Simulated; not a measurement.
# RbP3Zn4, PBE: a self-consistent calculation at fixed positions

Program: an electronic-structure code (development build), plane waves with its own PAW datasets. The cell is a known structure type with other elements put in, then strained and with its atoms displaced. It was generated, and needn't be a real material.

## Input

Lengths are in Å, energies in eV and positions fractional. Keys for the starting density, mixing and convergence are left out.

```yaml
crystal:
  lattice:
    - [4.189814, -0.027628, 0.066423]
    - [-0.027628, 4.004473, 0.0359]
    - [0.167999, 0.0908, 10.161573]
  atoms:
    - { symbol: Rb, position: [0.01363, 0.034891, 0.487387] }
    - { symbol: P, position: [0.443817, 0.491535, 0.302645] }
    - { symbol: P, position: [0.441562, 0.527624, 0.715602] }
    - { symbol: P, position: [0.006387, 0.053217, 0.000861] }
    - { symbol: Zn, position: [0.014811, 0.470937, 0.137299] }
    - { symbol: Zn, position: [0.513089, 0.981778, 0.155041] }
    - { symbol: Zn, position: [0.95486, 0.467437, 0.862312] }
    - { symbol: Zn, position: [0.497109, 0.027068, 0.837682] }
kpoints:
  mp_grid: { grid: [4, 5, 2], shift: [0.5, 0.0, 0.5] }
magnetization:
  spin_polarized: false
scf:
  occupations: { method: fermi_dirac }
  lower_state_search: "off"
hamiltonian:
  pseudopotentials: { kind: paw }
  xc: pbe
basis:
  ecutwfc: 420
```

## Result

- Free energy: -18811.9436 eV per cell, -2351.4930 eV per atom (its zero depends on the PAW datasets)
- Energy extrapolated to zero smearing: -18811.9418 eV per cell
- Valence electrons: 72
- k-points at the start of the run: 20
- Spin: not polarised

Electrons near each atom are the smooth valence density's integral over a sphere (radii in Å: Rb 1.40, P 1.39, Zn 1.40). The spheres may overlap, only waves up to 11 Å⁻¹ are summed, and the values aren't ionic charges.

| Atom | Electrons |
|---|---|
| Rb 1 | 7.48 |
| P 2 | 4.39 |
| P 3 | 4.47 |
| P 4 | 4.86 |
| Zn 5 | 11.37 |
| Zn 6 | 11.21 |
| Zn 7 | 11.46 |
| Zn 8 | 11.37 |

Long-wave Fourier components of the smooth valence density, as its integral over the cell times exp(-iG·r), in electrons:

| h k l | d, Å | Re | Im |
|---|---|---|---|
| 0 0 1 | 10.156 | 21.4 | -0.25 |
| 0 0 2 | 5.078 | -7.92 | 1.32 |
| 1 0 0 | 4.188 | 2.59 | -0.34 |
| 0 1 0 | 4.004 | 2.48 | -6.06 |
| 1 0 1 | 3.917 | -1.31 | 1.36 |
| 1 0 -1 | 3.828 | 2.40 | 3.37 |
| 0 1 1 | 3.748 | -1.37 | -2.69 |
| 0 1 -1 | 3.702 | -4.77 | -2.10 |
| 0 0 3 | 3.385 | -32.0 | -2.97 |
| 1 0 2 | 3.284 | 12.5 | 0.68 |
| 1 0 -2 | 3.180 | 16.3 | 0.01 |
| 0 1 2 | 3.172 | 8.01 | -1.14 |
| 0 1 -2 | 3.117 | 2.26 | -0.94 |
| 1 -1 0 | 2.914 | -23.8 | 4.16 |

This state isn't known to be the ground state.
